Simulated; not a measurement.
# RuEr, PBE: a self-consistent calculation at fixed positions

Program: an electronic-structure code (development build), plane waves with its own PAW datasets. The cell is a known structure type with other elements put in, then strained and with its atoms displaced. It was generated, and needn't be a real material.

## Input

Lengths are in Å, energies in eV and positions fractional. Keys for the starting density, mixing and convergence are left out.

```yaml
crystal:
  lattice:
    - [3.547212, 0.049683, 0.021507]
    - [0.049683, 3.584668, 0.030554]
    - [0.021507, 0.030554, 3.60856]
  atoms:
    - { symbol: Ru, position: [0.985188, 0.013372, 0.97842], spin: -1.59 }
    - { symbol: Er, position: [0.463758, 0.444469, 0.440653], spin: -3.52 }
kpoints:
  mp_grid: { grid: [5, 5, 5], shift: [0.0, 0.0, 0.0] }
magnetization:
  spin_polarized: true
scf:
  occupations: { method: fermi_dirac }
hamiltonian:
  pseudopotentials: { kind: paw }
  xc: pbe
basis:
  ecutwfc: 420
```

## Result

- Free energy: -17965.6951 eV per cell, -8982.8476 eV per atom (its zero depends on the PAW datasets)
- Valence electrons: 38
- Spin: collinear
- Total spin moment of the cell: about -3.4 μB

Electrons near each atom are the smooth valence density's integral over a sphere (radii in Å: Ru 1.40, Er 1.40). The spheres may overlap, only waves up to 11 Å⁻¹ are summed, and the values aren't ionic charges. The spin moments are the program's own, from other spheres that don't overlap.

| Atom | Electrons | Spin moment, μB |
|---|---|---|
| Ru 1 | 14.89 | -0.64 |
| Er 2 | 19.94 | -2.71 |

Long-wave Fourier components of the smooth valence density, as its integral over the cell times exp(-iG·r), in electrons:

| h k l | d, Å | Re | Im |
|---|---|---|---|
| 0 0 1 | 3.608 | -3.86 | -4.36 |
| 0 1 0 | 3.583 | -3.94 | -6.45 |
| 1 0 0 | 3.546 | -4.49 | -2.58 |
| 0 1 1 | 2.564 | 17.8 | 8.91 |
| 1 1 0 | 2.556 | 18.9 | 7.06 |
| 1 0 1 | 2.544 | 18.5 | 9.06 |
| 0 1 -1 | 2.521 | 20.5 | -2.06 |
| 1 0 -1 | 2.514 | 20.5 | -2.17 |
| 1 -1 0 | 2.486 | 20.2 | -0.12 |
| 1 1 1 | 2.106 | -0.09 | -7.86 |
| 1 1 -1 | 2.066 | -4.31 | -2.90 |
| 1 -1 -1 | 2.050 | -3.23 | 5.21 |
| 1 -1 1 | 2.044 | -4.42 | -0.76 |
| 0 0 2 | 1.804 | 11.1 | 7.32 |

This state isn't known to be the ground state. An open f shell has many self-consistent states, and a run often ends in a higher one.
